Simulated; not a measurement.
# BC4O4, LDA: a self-consistent calculation at fixed positions

Program: an electronic-structure code (development build), plane waves with its own PAW datasets. The system is an isolated atom, molecule or cluster in a periodic box.

## Input

Lengths are in Å, energies in eV and positions fractional. Keys for the starting density, mixing and convergence are left out.

```yaml
crystal:
  lattice:
    - [11.752387, 0.0, 0.0]
    - [0.0, 12.479546, 0.0]
    - [0.0, 0.0, 12.291717]
  atoms:
    - { symbol: B, position: [0.468005504, 0.507374239, 0.46496103] }
    - { symbol: C, position: [0.582456388, 0.510794371, 0.382915613] }
    - { symbol: O, position: [0.656404656, 0.519967075, 0.32851922] }
    - { symbol: C, position: [0.514237702, 0.494802231, 0.583466199] }
    - { symbol: O, position: [0.551976045, 0.489673342, 0.67148078] }
    - { symbol: C, position: [0.397166712, 0.397734473, 0.437165628] }
    - { symbol: O, position: [0.347646991, 0.323574689, 0.419324113] }
    - { symbol: C, position: [0.39502354, 0.605236348, 0.450261048] }
    - { symbol: O, position: [0.343595344, 0.676425311, 0.441962738] }
kpoints:
  mp_grid: { grid: [1, 1, 1], shift: [0.0, 0.0, 0.0] }
magnetization:
  spin_polarized: true
scf:
  occupations: { method: gaussian, width: 0.0573 }
hamiltonian:
  pseudopotentials: { kind: paw }
  xc: lda
basis:
  ecutwfc: 420
```

## Result

- Free energy: -3329.5778 eV per cell, -369.9531 eV per atom (its zero depends on the PAW datasets)
- Energy extrapolated to zero smearing: -3329.5617 eV per cell
- Valence electrons: 43
- k-points at the start of the run: 1
- Spin: collinear
- Total spin moment of the cell: about 3.0 μB

Electrons near each atom are the smooth valence density's integral over a sphere (radii in Å: B 1.15, C 1.06, O 0.95). The spheres may overlap, only waves up to 11 Å⁻¹ are summed, and the values aren't ionic charges. The spin moments are the program's own, from other spheres that don't overlap.

| Atom | Electrons | Spin moment, μB |
|---|---|---|
| B 1 | 3.91 | 0.01 |
| C 2 | 5.13 | 0.10 |
| O 3 | 6.05 | 0.08 |
| C 4 | 4.88 | 0.14 |
| O 5 | 5.92 | 0.14 |
| C 6 | 5.09 | 0.11 |
| O 7 | 6.03 | 0.09 |
| C 8 | 5.43 | 0.09 |
| O 9 | 6.11 | 0.10 |

Long-wave Fourier components of the smooth valence density, as its integral over the cell times exp(-iG·r), in electrons:

| h k l | d, Å | Re | Im |
|---|---|---|---|
| 0 1 0 | 12.479 | -33.6 | 0.67 |
| 0 0 1 | 12.292 | -32.3 | -8.79 |
| 1 0 0 | 11.752 | -31.4 | -5.86 |
| 0 1 1 | 8.757 | 24.5 | 4.48 |
| 0 1 -1 | 8.757 | 23.7 | -6.06 |
| 1 1 0 | 8.556 | 25.2 | -0.69 |
| 1 -1 0 | 8.556 | 26.1 | -0.35 |
| 1 0 1 | 8.495 | 21.4 | 12.1 |
| 1 0 -1 | 8.495 | 25.5 | 5.01 |
| 1 1 1 | 7.022 | -19.4 | -2.68 |
| 1 1 -1 | 7.022 | -17.8 | -2.26 |
| 1 -1 1 | 7.022 | -18.5 | -5.95 |
| 1 -1 -1 | 7.022 | -18.2 | -0.31 |
| 0 2 0 | 6.240 | 15.3 | -1.16 |

This state isn't known to be the ground state.
